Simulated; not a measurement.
# GeBaAg2Se4, r2SCAN: a self-consistent calculation at fixed positions

Program: an electronic-structure code (development build), plane waves with its own PAW datasets. The cell matches entry 1509698 of the Crystallography Open Database, at 1.023 times its volume per atom.

## Input

Lengths are in Å, energies in eV and positions fractional. Keys for the starting density, mixing and convergence are left out.

```yaml
crystal:
  lattice:
    - [-3.555578, 3.65885, 4.157578]
    - [3.555578, -3.65885, 4.157578]
    - [3.555578, 3.65885, -4.157578]
  atoms:
    - { symbol: Ge, position: [0.5, 0.5, 0.0] }
    - { symbol: Ba, position: [0.0, 0.0, 0.0] }
    - { symbol: Ag, position: [0.7092, 0.2092, 0.5] }
    - { symbol: Ag, position: [0.2908, 0.7908, 0.5] }
    - { symbol: Se, position: [0.85125, 0.85325, 0.384] }
    - { symbol: Se, position: [0.46925, 0.46725, 0.616] }
    - { symbol: Se, position: [0.14875, 0.53275, 0.002] }
    - { symbol: Se, position: [0.53075, 0.14675, 0.998] }
kpoints:
  mp_grid: { grid: [4, 4, 4], shift: [0.0, 0.0, 0.0] }
magnetization:
  spin_polarized: false
scf:
  occupations: { method: tetrahedron }
  lower_state_search: "off"
hamiltonian:
  pseudopotentials: { kind: paw }
  xc: r2scan
basis:
  ecutwfc: 500
```

## Result

- Free energy: -47394.5506 eV per cell, -5924.3188 eV per atom (its zero depends on the PAW datasets)
- Valence electrons: 126
- k-points at the start of the run: 18
- Spin: not polarised

Electrons near each atom are the smooth valence density's integral over a sphere (radii in Å: Ge 1.40, Ba 1.40, Ag 1.40, Se 1.40). The spheres may overlap, only waves up to 11 Å⁻¹ are summed, and the values aren't ionic charges.

| Atom | Electrons |
|---|---|
| Ge 1 | 13.12 |
| Ba 2 | 7.29 |
| Ag 3 | 17.98 |
| Ag 4 | 17.98 |
| Se 5 | 15.11 |
| Se 6 | 15.11 |
| Se 7 | 15.11 |
| Se 8 | 15.11 |

Long-wave Fourier components of the smooth valence density, as its integral over the cell times exp(-iG·r), in electrons:

| h k l | d, Å | Re | Im |
|---|---|---|---|
| 0 1 -1 | 5.493 | -24.7 | 0.00 |
| 1 0 0 | 5.493 | -24.7 | 0.00 |
| 0 1 0 | 5.404 | -7.48 | 0.00 |
| 1 0 -1 | 5.404 | -7.48 | 0.00 |
| 0 0 1 | 5.100 | -7.22 | 0.00 |
| 1 -1 0 | 5.100 | -7.22 | 0.00 |
| 1 1 -1 | 4.158 | -32.0 | 0.00 |
| 1 -1 1 | 3.659 | 7.69 | 0.00 |
| 1 -1 -1 | 3.556 | 6.66 | 0.00 |
| 0 2 -1 | 3.222 | 34.4 | -36.0 |
| 1 1 0 | 3.222 | 34.4 | 36.0 |
| 1 1 -2 | 3.222 | 34.4 | 36.0 |
| 2 0 -1 | 3.222 | 34.4 | -36.0 |
| 0 1 -2 | 3.030 | 6.38 | -23.6 |

This state isn't known to be the ground state.
